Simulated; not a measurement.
# Ba2Cu3O4Br2, LDA: a self-consistent calculation at fixed positions

Program: an electronic-structure code (development build), plane waves with its own PAW datasets. The cell is a known structure type with other elements put in, at an estimated volume. It was generated, and needn't be a real material.

## Input

Lengths are in Å, energies in eV and positions fractional. Keys for the starting density, mixing and convergence are left out.

```yaml
crystal:
  lattice:
    - [0.0, 5.653312, 0.0]
    - [5.653312, 0.0, 0.0]
    - [2.826656, 2.826656, -7.074582]
  atoms:
    - { symbol: Ba, position: [0.36, 0.36, 0.28] }
    - { symbol: Ba, position: [0.64, 0.64, 0.72] }
    - { symbol: Cu, position: [0.5, 0.0, 0.0] }
    - { symbol: Cu, position: [0.0, 0.5, 0.0] }
    - { symbol: Cu, position: [0.0, 0.0, 0.0] }
    - { symbol: O, position: [0.25, 0.25, 0.0] }
    - { symbol: O, position: [0.25, 0.75, 0.0] }
    - { symbol: O, position: [0.75, 0.75, 0.0] }
    - { symbol: O, position: [0.75, 0.25, 0.0] }
    - { symbol: Br, position: [0.75, 0.25, 0.5] }
    - { symbol: Br, position: [0.25, 0.75, 0.5] }
kpoints:
  mp_grid: { grid: [4, 4, 3], shift: [0.0, 0.0, 0.5] }
magnetization:
  spin_polarized: false
scf:
  occupations: { method: fermi_dirac, width: 0.0803 }
  lower_state_search: "off"
hamiltonian:
  pseudopotentials: { kind: paw }
  xc: lda
basis:
  ecutwfc: 420
```

## Result

- Free energy: -38840.3727 eV per cell, -3530.9430 eV per atom (its zero depends on the PAW datasets)
- Energy extrapolated to zero smearing: -38840.3269 eV per cell
- Valence electrons: 115
- k-points at the start of the run: 17
- Spin: not polarised

Electrons near each atom are the smooth valence density's integral over a sphere (radii in Å: Ba 1.40, Cu 1.40, O 0.95, Br 1.40). The spheres may overlap, only waves up to 11 Å⁻¹ are summed, and the values aren't ionic charges.

| Atom | Electrons |
|---|---|
| Ba 1 | 7.33 |
| Ba 2 | 7.33 |
| Cu 3 | 18.81 |
| Cu 4 | 18.81 |
| Cu 5 | 18.79 |
| O 6 | 5.58 |
| O 7 | 5.58 |
| O 8 | 5.58 |
| O 9 | 5.58 |
| Br 10 | 6.11 |
| Br 11 | 6.11 |

Long-wave Fourier components of the smooth valence density, as its integral over the cell times exp(-iG·r), in electrons:

| h k l | d, Å | Re | Im |
|---|---|---|---|
| 0 0 1 | 7.075 | 61.8 | 0.00 |
| 0 1 0 | 5.250 | 8.58 | 0.00 |
| 0 1 1 | 5.250 | 8.58 | 0.00 |
| 1 0 0 | 5.250 | 8.58 | 0.00 |
| 1 0 1 | 5.250 | 8.58 | 0.00 |
| 1 1 1 | 3.998 | -14.3 | 0.00 |
| 1 -1 0 | 3.998 | -14.3 | 0.00 |
| 0 1 2 | 3.622 | 23.6 | 0.00 |
| 0 1 -1 | 3.622 | 23.6 | 0.00 |
| 1 0 2 | 3.622 | 23.6 | 0.00 |
| 1 0 -1 | 3.622 | 23.6 | 0.00 |
| 0 0 2 | 3.537 | 64.9 | 0.00 |
| 1 1 0 | 3.480 | -9.64 | 0.00 |
| 1 1 2 | 3.480 | -9.64 | 0.00 |

This state isn't known to be the ground state.
